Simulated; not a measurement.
# Er2S4Cs2, LDA +U: a self-consistent calculation at fixed positions

Program: an electronic-structure code (development build), plane waves with its own PAW datasets. The cell is a known structure type with other elements put in, at an estimated volume. It was generated, and needn't be a real material.

## Input

Lengths are in Å, energies in eV and positions fractional. Keys for the starting density, mixing and convergence are left out.

```yaml
crystal:
  lattice:
    - [2.05454814, 3.55857406, 0.0]
    - [-2.05454814, 3.55857406, 0.0]
    - [0.0, -4.74476677, 15.59280194]
  atoms:
    - { symbol: Er, position: [0.5, 0.5, 0.25], spin: 3.0 }
    - { symbol: Er, position: [0.5, 0.5, 0.75], spin: -3.0 }
    - { symbol: S, position: [0.2308, 0.2308, 0.3462] }
    - { symbol: S, position: [0.2308, 0.2308, 0.8462] }
    - { symbol: S, position: [0.7692, 0.7692, 0.1538] }
    - { symbol: S, position: [0.7692, 0.7692, 0.6538] }
    - { symbol: Cs, position: [0.0, 0.0, 0.0] }
    - { symbol: Cs, position: [0.0, 0.0, 0.5] }
kpoints:
  mp_grid: { grid: [5, 5, 2], shift: [0.0, 0.0, 0.5] }
magnetization:
  spin_polarized: true
scf:
  occupations: { method: gaussian, width: 0.0122 }
hamiltonian:
  pseudopotentials: { kind: paw }
  xc: lda
  hubbard:
    projectors: all-electron-ortho-atomic
    sites: [{ species: Er, l: f, u_eff: 6.89 }]
basis:
  ecutwfc: 420
```

## Result

- Free energy: -38225.6365 eV per cell, -4778.2046 eV per atom (its zero depends on the PAW datasets)
- Energy extrapolated to zero smearing: -38225.6365 eV per cell
- Valence electrons: 86
- k-points at the start of the run: 15
- Spin: collinear
- Total spin moment of the cell: about 0.0 μB

Electrons near each atom are the smooth valence density's integral over a sphere (radii in Å: Er 1.40, S 1.32, Cs 1.40). The spheres may overlap, only waves up to 11 Å⁻¹ are summed, and the values aren't ionic charges. The spin moments are the program's own, from other spheres that don't overlap.

| Atom | Electrons | Spin moment, μB |
|---|---|---|
| Er 1 | 19.71 | 2.98 |
| Er 2 | 19.71 | -2.98 |
| S 3 | 5.32 | -0.01 |
| S 4 | 5.32 | 0.01 |
| S 5 | 5.32 | -0.01 |
| S 6 | 5.32 | 0.01 |
| Cs 7 | 6.70 | 0.00 |
| Cs 8 | 6.70 | 0.00 |

Long-wave Fourier components of the smooth valence density, as the integral over the cell of the density times exp(-iG·r), in electrons:

| h k l | d, Å | Re | Im |
|---|---|---|---|
| 0 0 2 | 7.796 | -33.3 | 0.00 |
| 0 0 4 | 3.898 | 30.6 | 0.00 |
| 0 1 0 | 3.518 | -21.8 | 0.00 |
| 1 1 -2 | 3.518 | -21.8 | 0.00 |
| 1 0 0 | 3.518 | -21.8 | 0.00 |
| 0 1 -2 | 3.405 | 25.7 | 0.00 |
| 1 1 0 | 3.405 | 25.7 | 0.00 |
| 1 0 -2 | 3.405 | 25.7 | 0.00 |
| 0 1 2 | 3.040 | 44.8 | 0.00 |
| 1 0 2 | 3.040 | 44.8 | 0.00 |
| 1 1 -4 | 3.040 | 44.8 | 0.00 |
| 0 1 -4 | 2.832 | -16.9 | 0.00 |
| 1 1 2 | 2.832 | -16.9 | 0.00 |
| 1 0 -4 | 2.832 | -16.9 | 0.00 |

This state isn't known to be the ground state. An open f shell has many self-consistent states, and a run often ends in a higher one.
